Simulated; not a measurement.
# SnLiMgPd, PBE with spin-orbit coupling: a self-consistent calculation at fixed positions

Program: an electronic-structure code (development build), plane waves with its own PAW datasets. The cell matches entry 7221473 of the Crystallography Open Database, at 1.030 times its volume per atom.

## Input

Lengths are in Å, energies in eV and positions fractional. Keys for the starting density, mixing and convergence are left out.

```yaml
crystal:
  lattice:
    - [0.0, 3.24202119, 3.24202119]
    - [3.24202119, 0.0, 3.24202119]
    - [3.24202119, 3.24202119, 0.0]
  atoms:
    - { symbol: Sn, position: [0.0, 0.0, 0.0] }
    - { symbol: Li, position: [0.75, 0.75, 0.75] }
    - { symbol: Mg, position: [0.5, 0.5, 0.5] }
    - { symbol: Pd, position: [0.25, 0.25, 0.25], spin: 1, spin_axis: [0.70711, 0.70711, 0.0] }
kpoints:
  mp_grid: { grid: [5, 5, 5], shift: [0.0, 0.0, 0.0] }
magnetization:
  noncollinear: true
  spin_orbit: true
scf:
  occupations: { method: fermi_dirac }
hamiltonian:
  pseudopotentials: { kind: paw_fr }
  xc: pbe
basis:
  ecutwfc: 420
```

## Result

- Free energy: -15132.1721 eV per cell, -3783.0430 eV per atom (its zero depends on the PAW datasets)
- Energy extrapolated to zero smearing: -15132.1560 eV per cell
- Valence electrons: 45
- k-points at the start of the run: 45
- Spin: spinor wavefunctions, with every site's spin moment under 0.01 μB

Electrons near each atom are the smooth valence density's integral over a sphere (radii in Å: Sn 1.40, Li 1.40, Mg 1.40, Pd 1.40). The spheres may overlap, only waves up to 11 Å⁻¹ are summed, and the values aren't ionic charges.

| Atom | Electrons |
|---|---|
| Sn 1 | 12.35 |
| Li 2 | 2.84 |
| Mg 3 | 8.98 |
| Pd 4 | 17.37 |

Long-wave Fourier components of the smooth valence density, as its integral over the cell times exp(-iG·r), in electrons:

| h k l | d, Å | Re | Im |
|---|---|---|---|
| 1 1 1 | 3.744 | 1.88 | 11.4 |
| 0 0 1 | 3.744 | 1.88 | -11.4 |
| 0 1 0 | 3.744 | 1.88 | -11.4 |
| 1 0 0 | 3.744 | 1.88 | -11.4 |
| 0 1 1 | 3.242 | 1.72 | 0.00 |
| 1 0 1 | 3.242 | 1.72 | 0.00 |
| 1 1 0 | 3.242 | 1.72 | 0.00 |
| 1 1 2 | 2.292 | 22.8 | 0.00 |
| 1 2 1 | 2.292 | 22.8 | 0.00 |
| 1 -1 0 | 2.292 | 22.8 | 0.00 |
| 2 1 1 | 2.292 | 22.8 | 0.00 |
| 0 1 -1 | 2.292 | 22.8 | 0.00 |
| 1 0 -1 | 2.292 | 22.8 | 0.00 |
| 1 2 2 | 1.955 | -0.63 | -5.62 |

This state isn't known to be the ground state.
